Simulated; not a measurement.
# Se4Na4K4, a composed functional: a self-consistent calculation at fixed positions

Program: an electronic-structure code (development build), plane waves with its own PAW datasets. The cell is a known structure type with other elements put in, at an estimated volume, with no exact symmetry. It was generated, and needn't be a real material.

## Input

Lengths are in Å, energies in eV and positions fractional. Keys for the starting density, mixing and convergence are left out.

```yaml
crystal:
  lattice:
    - [8.02981085, -0.00811298, 0.00113728]
    - [-0.00484718, 4.80036404, -0.00403899]
    - [0.0012203, -0.00725277, 8.63154764]
  atoms:
    - { symbol: Se, position: [0.2179, 0.254707, 0.406952] }
    - { symbol: Se, position: [0.266436, 0.780221, 0.896683] }
    - { symbol: Se, position: [0.729458, 0.282645, 0.116954] }
    - { symbol: Se, position: [0.77278, 0.771669, 0.619673] }
    - { symbol: Na, position: [0.360394, 0.267326, 0.079936] }
    - { symbol: Na, position: [0.120792, 0.737781, 0.553962] }
    - { symbol: Na, position: [0.87445, 0.267528, 0.43317] }
    - { symbol: Na, position: [0.67063, 0.748386, 0.946421] }
    - { symbol: K, position: [0.465549, 0.228641, 0.694662] }
    - { symbol: K, position: [0.029604, 0.76164, 0.207825] }
    - { symbol: K, position: [0.971409, 0.2888, 0.800367] }
    - { symbol: K, position: [0.51462, 0.717346, 0.295645] }
kpoints:
  mp_grid: { grid: [3, 4, 2], shift: [0.5, 0.0, 0.5] }
magnetization:
  spin_polarized: false
scf:
  occupations: { method: fermi_dirac, width: 0.0345 }
  lower_state_search: "off"
hamiltonian:
  pseudopotentials: { kind: paw }
  xc: { exchange: rpw86, correlation: lda }
basis:
  ecutwfc: 420
```

## Result

- Free energy: -34510.3303 eV per cell, -2875.8609 eV per atom (its zero depends on the PAW datasets)
- Energy extrapolated to zero smearing: -34510.3303 eV per cell
- Valence electrons: 136
- k-points at the start of the run: 12
- Spin: not polarised

Electrons near each atom are the smooth valence density's integral over a sphere (radii in Å: Se 1.40, Na 1.40, K 1.40). The spheres may overlap, only waves up to 11 Å⁻¹ are summed, and the values aren't ionic charges.

| Atom | Electrons |
|---|---|
| Se 1 | 15.13 |
| Se 2 | 15.05 |
| Se 3 | 15.10 |
| Se 4 | 15.08 |
| Na 5 | 8.28 |
| Na 6 | 8.34 |
| Na 7 | 8.32 |
| Na 8 | 8.31 |
| K 9 | 7.87 |
| K 10 | 7.86 |
| K 11 | 7.86 |
| K 12 | 7.86 |

Long-wave Fourier components of the smooth valence density, as the integral over the cell of the density times exp(-iG·r), in electrons:

| h k l | d, Å | Re | Im |
|---|---|---|---|
| 0 0 1 | 8.632 | -1.09 | -1.14 |
| 1 0 0 | 8.030 | 4.29 | 0.17 |
| 1 0 1 | 5.880 | -17.5 | 3.32 |
| 1 0 -1 | 5.878 | -15.8 | 1.00 |
| 0 1 0 | 4.800 | -2.72 | 0.07 |
| 0 0 2 | 4.316 | 10.5 | -2.32 |
| 0 1 -1 | 4.198 | 19.4 | -2.78 |
| 0 1 1 | 4.192 | -21.0 | 8.01 |
| 1 -1 0 | 4.124 | 0.91 | -4.26 |
| 1 1 0 | 4.117 | -2.43 | -2.26 |
| 2 0 0 | 4.015 | -31.0 | 0.38 |
| 1 0 2 | 3.802 | 33.1 | 0.23 |
| 1 0 -2 | 3.801 | -27.9 | -8.16 |
| 1 -1 1 | 3.723 | -18.0 | -6.45 |

This state isn't known to be the ground state.
